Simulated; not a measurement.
# Dy2Cs2Cd2Se6Zn, PBE: a self-consistent calculation at fixed positions

Program: an electronic-structure code (development build), plane waves with its own PAW datasets. The cell is a crystal's, with a point defect. It was generated, and needn't be a real material.

## Input

Lengths are in Å, energies in eV and positions fractional. Keys for the starting density, mixing and convergence are left out.

```yaml
crystal:
  lattice:
    - [4.213818, -0.010525, 0.031697]
    - [2.126544, -7.946406, 0.035639]
    - [-0.082814, 0.027717, -11.25282]
  atoms:
    - { symbol: Dy, position: [0.011261, 0.004311, 0.011127] }
    - { symbol: Dy, position: [0.007583, 0.995214, 0.497453] }
    - { symbol: Cs, position: [0.787732, 0.486376, 0.756199] }
    - { symbol: Cs, position: [0.281067, 0.513258, 0.234127] }
    - { symbol: Cd, position: [0.432713, 0.077174, 0.760259] }
    - { symbol: Cd, position: [0.57965, 0.893604, 0.243623] }
    - { symbol: Se, position: [0.415332, 0.221962, 0.934841] }
    - { symbol: Se, position: [0.583656, 0.752552, 0.437816] }
    - { symbol: Se, position: [0.628099, 0.791207, 0.038504] }
    - { symbol: Se, position: [0.435463, 0.237993, 0.558412] }
    - { symbol: Se, position: [0.106297, 0.874181, 0.741078] }
    - { symbol: Se, position: [0.912369, 0.079384, 0.260917] }
    - { symbol: Zn, position: [0.736375, 0.418581, 0.482468] }
kpoints:
  mp_grid: { grid: [5, 3, 2], shift: [0.5, 0.0, 0.0] }
magnetization:
  spin_polarized: false
scf:
  occupations: { method: fermi_dirac }
  lower_state_search: "off"
hamiltonian:
  pseudopotentials: { kind: paw }
  xc: pbe
basis:
  ecutwfc: 420
```

## Result

- Free energy: -85199.7105 eV per cell, -6553.8239 eV per atom (its zero depends on the PAW datasets)
- Energy extrapolated to zero smearing: -85198.8980 eV per cell
- Valence electrons: 206
- k-points at the start of the run: 16
- Spin: not polarised

Electrons near each atom are the smooth valence density's integral over a sphere (radii in Å: Dy 1.40, Cs 1.40, Cd 1.40, Se 1.40, Zn 1.40). The spheres may overlap, only waves up to 11 Å⁻¹ are summed, and the values aren't ionic charges.

| Atom | Electrons |
|---|---|
| Dy 1 | 17.94 |
| Dy 2 | 17.93 |
| Cs 3 | 6.72 |
| Cs 4 | 6.70 |
| Cd 5 | 19.04 |
| Cd 6 | 19.09 |
| Se 7 | 15.27 |
| Se 8 | 15.12 |
| Se 9 | 15.21 |
| Se 10 | 15.16 |
| Se 11 | 15.11 |
| Se 12 | 15.26 |
| Zn 13 | 11.13 |

Long-wave Fourier components of the smooth valence density, as its integral over the cell times exp(-iG·r), in electrons:

| h k l | d, Å | Re | Im |
|---|---|---|---|
| 0 0 1 | 11.252 | -9.82 | -0.75 |
| 0 1 0 | 7.941 | 75.0 | 0.74 |
| 0 1 -1 | 6.503 | -9.36 | 5.53 |
| 0 1 1 | 6.473 | 36.1 | 3.89 |
| 0 0 2 | 5.626 | 11.7 | 5.29 |
| 0 1 -2 | 4.601 | -11.6 | -6.32 |
| 0 1 2 | 4.580 | -7.05 | -10.4 |
| 1 1 0 | 4.077 | -1.72 | -5.33 |
| 1 0 0 | 4.068 | -20.6 | 11.8 |
| 0 2 0 | 3.970 | 14.7 | 13.0 |
| 1 1 -1 | 3.853 | -5.19 | 13.3 |
| 1 0 -1 | 3.841 | -28.9 | -5.49 |
| 1 1 1 | 3.814 | -25.3 | 4.88 |
| 1 0 1 | 3.809 | 29.4 | -11.2 |

This state isn't known to be the ground state.
